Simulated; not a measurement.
# Lu6ReSb2, a composed functional: a self-consistent calculation at fixed positions

Program: an electronic-structure code (development build), plane waves with its own PAW datasets. The cell is a known structure type with other elements put in, then strained and with its atoms displaced. It was generated, and needn't be a real material.

## Input

Lengths are in Å, energies in eV and positions fractional. Keys for the starting density, mixing and convergence are left out.

```yaml
crystal:
  lattice:
    - [3.823932, 6.88608, 0.013026]
    - [-4.018334, 6.998318, -0.050892]
    - [0.03434, -0.011745, 4.297337]
  atoms:
    - { symbol: Lu, position: [0.253672, 0.759933, 0.005839] }
    - { symbol: Lu, position: [0.743387, 0.004668, 0.965385] }
    - { symbol: Lu, position: [0.019369, 0.216923, 0.005359] }
    - { symbol: Re, position: [0.021191, 0.987021, 0.506771] }
    - { symbol: Lu, position: [0.59742, 0.394449, 0.484319] }
    - { symbol: Lu, position: [0.411857, 0.987798, 0.490128] }
    - { symbol: Lu, position: [0.018146, 0.595695, 0.521798] }
    - { symbol: Sb, position: [0.344612, 0.321672, 0.966079] }
    - { symbol: Sb, position: [0.646763, 0.680059, 0.983462] }
kpoints:
  mp_grid: { grid: [3, 3, 4], shift: [0.5, 0.5, 0.5] }
magnetization:
  spin_polarized: false
scf:
  occupations: { method: methfessel_paxton, width: 0.2345 }
  lower_state_search: "off"
hamiltonian:
  pseudopotentials: { kind: paw }
  xc:
    exchange: { pbe: { weight: 1.0, kappa: 0.928, mu: 0.2551 } }
    correlation: pbesol
basis:
  ecutwfc: 420
```

## Result

- Free energy: -112789.0646 eV per cell, -12532.1183 eV per atom (its zero depends on the PAW datasets)
- Energy extrapolated to zero smearing: -112789.0687 eV per cell
- Valence electrons: 195
- k-points at the start of the run: 18
- Spin: not polarised

Electrons near each atom are the smooth valence density's integral over a sphere (radii in Å: Lu 1.40, Re 1.40, Sb 1.40). The spheres may overlap, only waves up to 11 Å⁻¹ are summed, and the values aren't ionic charges.

| Atom | Electrons |
|---|---|
| Lu 1 | 23.08 |
| Lu 2 | 22.95 |
| Lu 3 | 23.00 |
| Re 4 | 13.63 |
| Lu 5 | 22.78 |
| Lu 6 | 22.87 |
| Lu 7 | 22.77 |
| Sb 8 | 13.36 |
| Sb 9 | 13.33 |

Long-wave Fourier components of the smooth valence density, as its integral over the cell times exp(-iG·r), in electrons:

| h k l | d, Å | Re | Im |
|---|---|---|---|
| 1 1 0 | 6.940 | 12.2 | -0.19 |
| 0 1 0 | 6.910 | 16.9 | 1.56 |
| 1 0 0 | 6.745 | 3.55 | -6.49 |
| 0 0 1 | 4.297 | 11.1 | 6.59 |
| 1 2 0 | 4.035 | -8.12 | -10.6 |
| 2 1 0 | 3.936 | -13.1 | 1.86 |
| 1 -1 0 | 3.920 | -12.2 | -1.01 |
| 0 1 -1 | 3.676 | 17.8 | -2.33 |
| 1 1 -1 | 3.662 | 19.3 | 0.86 |
| 1 1 1 | 3.645 | 3.22 | -8.83 |
| 1 0 1 | 3.643 | 5.73 | 2.51 |
| 0 1 1 | 3.622 | 15.1 | -0.14 |
| 1 0 -1 | 3.606 | 11.9 | -3.23 |
| 2 2 0 | 3.470 | 6.82 | -7.04 |

This state isn't known to be the ground state.
